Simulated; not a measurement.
# Pb2Tl4Hf2Se8, PBE: a self-consistent calculation at fixed positions

Program: an electronic-structure code (development build), plane waves with its own PAW datasets. The cell is a slab in vacuum. It was generated, and needn't be a real material.

## Input

Lengths are in Å, energies in eV and positions fractional. Keys for the starting density, mixing and convergence are left out.

```yaml
crystal:
  lattice:
    - [8.55423, 0.0, 0.0]
    - [-4.346877, -8.054428, 0.0]
    - [0.0, 0.0, 20.39792037]
  atoms:
    - { symbol: Pb, position: [0.595457, 0.969113, 0.37278923] }
    - { symbol: Pb, position: [0.298973, 0.828672, 0.54121466] }
    - { symbol: Tl, position: [0.103447, 0.459997, 0.3834664] }
    - { symbol: Tl, position: [0.607074, 0.463441, 0.37108271] }
    - { symbol: Tl, position: [0.783019, 0.330097, 0.52474562] }
    - { symbol: Tl, position: [0.256132, 0.305331, 0.54322578] }
    - { symbol: Hf, position: [0.116846, 0.981175, 0.3759158] }
    - { symbol: Hf, position: [0.788577, 0.82646, 0.53987149] }
    - { symbol: Se, position: [0.953461, 0.699587, 0.45332419] }
    - { symbol: Se, position: [0.074997, 0.948174, 0.61680702] }
    - { symbol: Se, position: [0.927559, 0.085723, 0.46015462] }
    - { symbol: Se, position: [0.665779, 0.562686, 0.62316096] }
    - { symbol: Se, position: [0.103489, 0.520431, 0.62891729] }
    - { symbol: Se, position: [0.385455, 0.104591, 0.44978423] }
    - { symbol: Se, position: [0.65259, 0.975586, 0.60782694] }
    - { symbol: Se, position: [0.477675, 0.659978, 0.47004054] }
kpoints:
  mp_grid: { grid: [3, 3, 1], shift: [0.0, 0.5, 0.0] }
magnetization:
  spin_polarized: false
scf:
  occupations: { method: fermi_dirac }
hamiltonian:
  pseudopotentials: { kind: paw }
  xc: pbe
basis:
  ecutwfc: 420
efield:
  axis: 3
  dipole_correction: true
```

## Result

- Free energy: -144787.5234 eV per cell, -9049.2202 eV per atom (its zero depends on the PAW datasets)
- Energy extrapolated to zero smearing: -144787.2849 eV per cell
- Valence electrons: 260
- k-points at the start of the run: 5
- Spin: not polarised

Electrons near each atom are the smooth valence density's integral over a sphere (radii in Å: Pb 1.40, Tl 1.40, Hf 1.40, Se 1.40). The spheres may overlap, only waves up to 11 Å⁻¹ are summed, and the values aren't ionic charges.

| Atom | Electrons |
|---|---|
| Pb 1 | 11.84 |
| Pb 2 | 11.88 |
| Tl 3 | 11.11 |
| Tl 4 | 11.15 |
| Tl 5 | 11.13 |
| Tl 6 | 11.14 |
| Hf 7 | 23.74 |
| Hf 8 | 23.89 |
| Se 9 | 14.97 |
| Se 10 | 14.85 |
| Se 11 | 15.01 |
| Se 12 | 14.74 |
| Se 13 | 14.66 |
| Se 14 | 15.02 |
| Se 15 | 14.91 |
| Se 16 | 14.92 |

Long-wave Fourier components of the smooth valence density, as its integral over the cell times exp(-iG·r), in electrons:

| h k l | d, Å | Re | Im |
|---|---|---|---|
| 0 0 1 | 20.398 | -217 | -3.44 |
| 0 0 2 | 10.199 | 113 | 3.04 |
| 0 1 0 | 8.054 | 33.6 | 36.0 |
| 1 -1 0 | 7.582 | 32.0 | -8.02 |
| 1 0 0 | 7.528 | 22.4 | 10.7 |
| 0 1 1 | 7.492 | -41.7 | -44.3 |
| 0 1 -1 | 7.492 | -17.7 | -18.0 |
| 1 -1 1 | 7.107 | -39.8 | 2.63 |
| 1 -1 -1 | 7.107 | -16.5 | 6.13 |
| 1 0 1 | 7.062 | -30.6 | -9.29 |
| 1 0 -1 | 7.062 | -4.10 | -12.6 |
| 0 0 3 | 6.799 | -8.09 | 0.34 |
| 0 1 2 | 6.321 | 37.3 | 35.6 |
| 0 1 -2 | 6.321 | 1.63 | 2.69 |

This state isn't known to be the ground state.
